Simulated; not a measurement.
# Ag8Te4Au, PBE: a self-consistent calculation at fixed positions

Program: an electronic-structure code (development build), plane waves with its own PAW datasets. The cell is a crystal's, with a point defect. It was generated, and needn't be a real material.

## Input

Lengths are in Å, energies in eV and positions fractional. Keys for the starting density, mixing and convergence are left out.

```yaml
crystal:
  lattice:
    - [8.332009, -0.000392, -0.019572]
    - [-0.000217, 4.610827, 0.022429]
    - [3.243463, 0.037326, 7.74306]
  atoms:
    - { symbol: Ag, position: [0.638757, 0.1177, 0.404905] }
    - { symbol: Ag, position: [0.872445, 0.652607, 0.146308] }
    - { symbol: Ag, position: [0.340703, 0.872146, 0.622437] }
    - { symbol: Ag, position: [0.134145, 0.326276, 0.871247] }
    - { symbol: Ag, position: [0.338949, 0.802634, 0.012101] }
    - { symbol: Ag, position: [0.161585, 0.275356, 0.516548] }
    - { symbol: Ag, position: [0.647276, 0.161318, 0.020749] }
    - { symbol: Ag, position: [0.832897, 0.633194, 0.505144] }
    - { symbol: Te, position: [0.026377, 0.110762, 0.242427] }
    - { symbol: Te, position: [0.488019, 0.691006, 0.255021] }
    - { symbol: Te, position: [0.972993, 0.881794, 0.776246] }
    - { symbol: Te, position: [0.528712, 0.316986, 0.738128] }
    - { symbol: Au, position: [0.351912, 0.342676, 0.096199] }
kpoints:
  mp_grid: { grid: [3, 4, 3], shift: [0.0, 0.5, 0.5] }
magnetization:
  spin_polarized: false
scf:
  occupations: { method: fermi_dirac }
  lower_state_search: "off"
hamiltonian:
  pseudopotentials: { kind: paw }
  xc: pbe
basis:
  ecutwfc: 420
```

## Result

- Free energy: -101790.4662 eV per cell, -7830.0359 eV per atom (its zero depends on the PAW datasets)
- Energy extrapolated to zero smearing: -101790.4231 eV per cell
- Valence electrons: 235
- k-points at the start of the run: 18
- Spin: not polarised

Electrons near each atom are the smooth valence density's integral over a sphere (radii in Å: Ag 1.40, Te 1.40, Au 1.40). The spheres may overlap, only waves up to 11 Å⁻¹ are summed, and the values aren't ionic charges.

| Atom | Electrons |
|---|---|
| Ag 1 | 18.05 |
| Ag 2 | 18.00 |
| Ag 3 | 18.04 |
| Ag 4 | 18.01 |
| Ag 5 | 18.41 |
| Ag 6 | 17.95 |
| Ag 7 | 18.11 |
| Ag 8 | 17.91 |
| Te 9 | 14.11 |
| Te 10 | 14.15 |
| Te 11 | 14.09 |
| Te 12 | 14.09 |
| Au 13 | 18.37 |

Long-wave Fourier components of the smooth valence density, as its integral over the cell times exp(-iG·r), in electrons:

| h k l | d, Å | Re | Im |
|---|---|---|---|
| 0 0 1 | 7.750 | 11.4 | -10.3 |
| 1 0 0 | 7.692 | -9.31 | -14.9 |
| 1 0 1 | 6.957 | 12.6 | -6.74 |
| 1 0 -1 | 4.641 | -30.0 | -19.8 |
| 0 1 0 | 4.611 | 7.39 | -14.7 |
| 1 0 2 | 4.163 | -24.8 | 7.94 |
| 2 0 1 | 4.136 | 17.7 | 10.8 |
| 0 1 1 | 3.979 | 0.46 | -0.10 |
| 1 -1 0 | 3.961 | 5.21 | -5.43 |
| 1 1 0 | 3.948 | -17.4 | 5.34 |
| 0 1 -1 | 3.946 | -11.8 | -8.79 |
| 0 0 2 | 3.875 | 19.5 | -22.1 |
| 1 1 1 | 3.853 | 12.5 | 23.2 |
| 2 0 0 | 3.846 | 3.90 | 8.77 |

This state isn't known to be the ground state.
